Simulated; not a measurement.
# KAs, r2SCAN: a self-consistent calculation at fixed positions

Program: an electronic-structure code (development build), plane waves with its own PAW datasets. The cell is a known structure type with other elements put in, then strained and with its atoms displaced. It was generated, and needn't be a real material.

## Input

Lengths are in Å, energies in eV and positions fractional. Keys for the starting density, mixing and convergence are left out.

```yaml
crystal:
  lattice:
    - [0.052428, 3.068912, 2.991811]
    - [3.140877, 0.049622, 2.994617]
    - [3.159069, 3.08991, 0.031431]
  atoms:
    - { symbol: K, position: [0.976495, 0.975232, 0.018715] }
    - { symbol: As, position: [0.503352, 0.526663, 0.48126] }
kpoints:
  mp_grid: { grid: [5, 5, 5], shift: [0.0, 0.5, 0.5] }
magnetization:
  spin_polarized: false
scf:
  occupations: { method: fermi_dirac }
  lower_state_search: "off"
hamiltonian:
  pseudopotentials: { kind: paw }
  xc: r2scan
basis:
  ecutwfc: 500
```

## Result

- Free energy: -6405.6150 eV per cell, -3202.8075 eV per atom (its zero depends on the PAW datasets)
- Energy extrapolated to zero smearing: -6405.5383 eV per cell
- Valence electrons: 24
- k-points at the start of the run: 63
- Spin: not polarised

Electrons near each atom are the smooth valence density's integral over a sphere (radii in Å: K 1.40, As 1.40). The spheres may overlap, only waves up to 11 Å⁻¹ are summed, and the values aren't ionic charges.

| Atom | Electrons |
|---|---|
| K 1 | 7.98 |
| As 2 | 13.80 |

Long-wave Fourier components of the smooth valence density, as the integral over the cell of the density times exp(-iG·r), in electrons:

| h k l | d, Å | Re | Im |
|---|---|---|---|
| 1 1 1 | 3.573 | -5.39 | 1.86 |
| 0 0 1 | 3.523 | -5.26 | -1.97 |
| 0 1 0 | 3.497 | -5.21 | 2.72 |
| 1 0 0 | 3.494 | -5.35 | 1.07 |
| 0 1 1 | 3.123 | 15.5 | -0.32 |
| 1 0 1 | 3.054 | 15.2 | 1.13 |
| 1 1 0 | 2.977 | 14.6 | -0.41 |
| 1 1 2 | 2.209 | 11.3 | 0.60 |
| 1 2 1 | 2.167 | 10.7 | -0.69 |
| 1 -1 0 | 2.159 | 11.0 | 1.10 |
| 1 0 -1 | 2.143 | 10.8 | -0.19 |
| 2 1 1 | 2.142 | 10.7 | 0.38 |
| 0 1 -1 | 2.122 | 10.4 | -1.25 |
| 1 2 2 | 1.890 | -4.07 | 1.40 |

This state isn't known to be the ground state.
